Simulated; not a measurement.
# F8Li4Cs4, r2SCAN: a self-consistent calculation at fixed positions

Program: an electronic-structure code (development build), plane waves with its own PAW datasets. The cell matches entry 4343820 of the Crystallography Open Database, at 1.038 times its volume per atom.

## Input

Lengths are in Å, energies in eV and positions fractional. Keys for the starting density, mixing and convergence are left out.

```yaml
crystal:
  lattice:
    - [6.085972, 0.0, 0.0]
    - [3.042986, -5.89357, 0.0]
    - [0.117102, 0.0, -8.282573]
  atoms:
    - { symbol: F, position: [0.663, 0.674, 0.75] }
    - { symbol: F, position: [0.337, 0.326, 0.25] }
    - { symbol: Li, position: [0.459, 0.582, 0.638] }
    - { symbol: Li, position: [0.959, 0.582, 0.862] }
    - { symbol: Li, position: [0.541, 0.418, 0.362] }
    - { symbol: Li, position: [0.041, 0.418, 0.138] }
    - { symbol: Cs, position: [0.6617, 0.1822, 0.9275] }
    - { symbol: Cs, position: [0.1561, 0.1822, 0.5725] }
    - { symbol: Cs, position: [0.3383, 0.8178, 0.0725] }
    - { symbol: Cs, position: [0.8439, 0.8178, 0.4275] }
    - { symbol: F, position: [0.151, 0.698, 0.75] }
    - { symbol: F, position: [0.849, 0.302, 0.25] }
    - { symbol: F, position: [0.601, 0.286, 0.577] }
    - { symbol: F, position: [0.113, 0.286, 0.923] }
    - { symbol: F, position: [0.399, 0.714, 0.423] }
    - { symbol: F, position: [0.887, 0.714, 0.077] }
kpoints:
  mp_grid: { grid: [4, 3, 2], shift: [0.0, 0.0, 0.5] }
magnetization:
  spin_polarized: false
scf:
  occupations: { method: cold, width: 0.011 }
  lower_state_search: "off"
hamiltonian:
  pseudopotentials: { kind: paw }
  xc: r2scan
basis:
  ecutwfc: 500
```

## Result

- Free energy: -30067.1975 eV per cell, -1879.1998 eV per atom (its zero depends on the PAW datasets)
- Energy extrapolated to zero smearing: -30067.1975 eV per cell
- Valence electrons: 104
- k-points at the start of the run: 12
- Spin: not polarised

Electrons near each atom are the smooth valence density's integral over a sphere (radii in Å: F 0.96, Li 1.40, Cs 1.40). The spheres may overlap, only waves up to 11 Å⁻¹ are summed, and the values aren't ionic charges.

| Atom | Electrons |
|---|---|
| F 1 | 6.72 |
| F 2 | 6.72 |
| Li 3 | 4.02 |
| Li 4 | 4.02 |
| Li 5 | 4.02 |
| Li 6 | 4.02 |
| Cs 7 | 6.69 |
| Cs 8 | 6.69 |
| Cs 9 | 6.69 |
| Cs 10 | 6.69 |
| F 11 | 6.72 |
| F 12 | 6.72 |
| F 13 | 6.74 |
| F 14 | 6.74 |
| F 15 | 6.74 |
| F 16 | 6.74 |

Long-wave Fourier components of the smooth valence density, as its integral over the cell times exp(-iG·r), in electrons:

| h k l | d, Å | Re | Im |
|---|---|---|---|
| 0 1 0 | 5.894 | -14.5 | 0.00 |
| 1 0 0 | 5.407 | 0.59 | 0.00 |
| 1 1 0 | 5.407 | 0.59 | 0.00 |
| 0 1 1 | 4.802 | -6.75 | 0.00 |
| 0 1 -1 | 4.802 | 6.75 | 0.00 |
| 1 0 1 | 4.554 | 13.0 | 0.00 |
| 1 1 1 | 4.554 | -13.0 | 0.00 |
| 1 0 -1 | 4.502 | 13.6 | 0.00 |
| 1 1 -1 | 4.502 | -13.6 | 0.00 |
| 0 0 2 | 4.141 | -0.57 | 0.00 |
| 0 1 2 | 3.388 | 11.2 | 0.00 |
| 0 1 -2 | 3.388 | 11.2 | 0.00 |
| 1 0 2 | 3.308 | -0.33 | 0.00 |
| 1 1 2 | 3.308 | -0.33 | 0.00 |

This state isn't known to be the ground state.
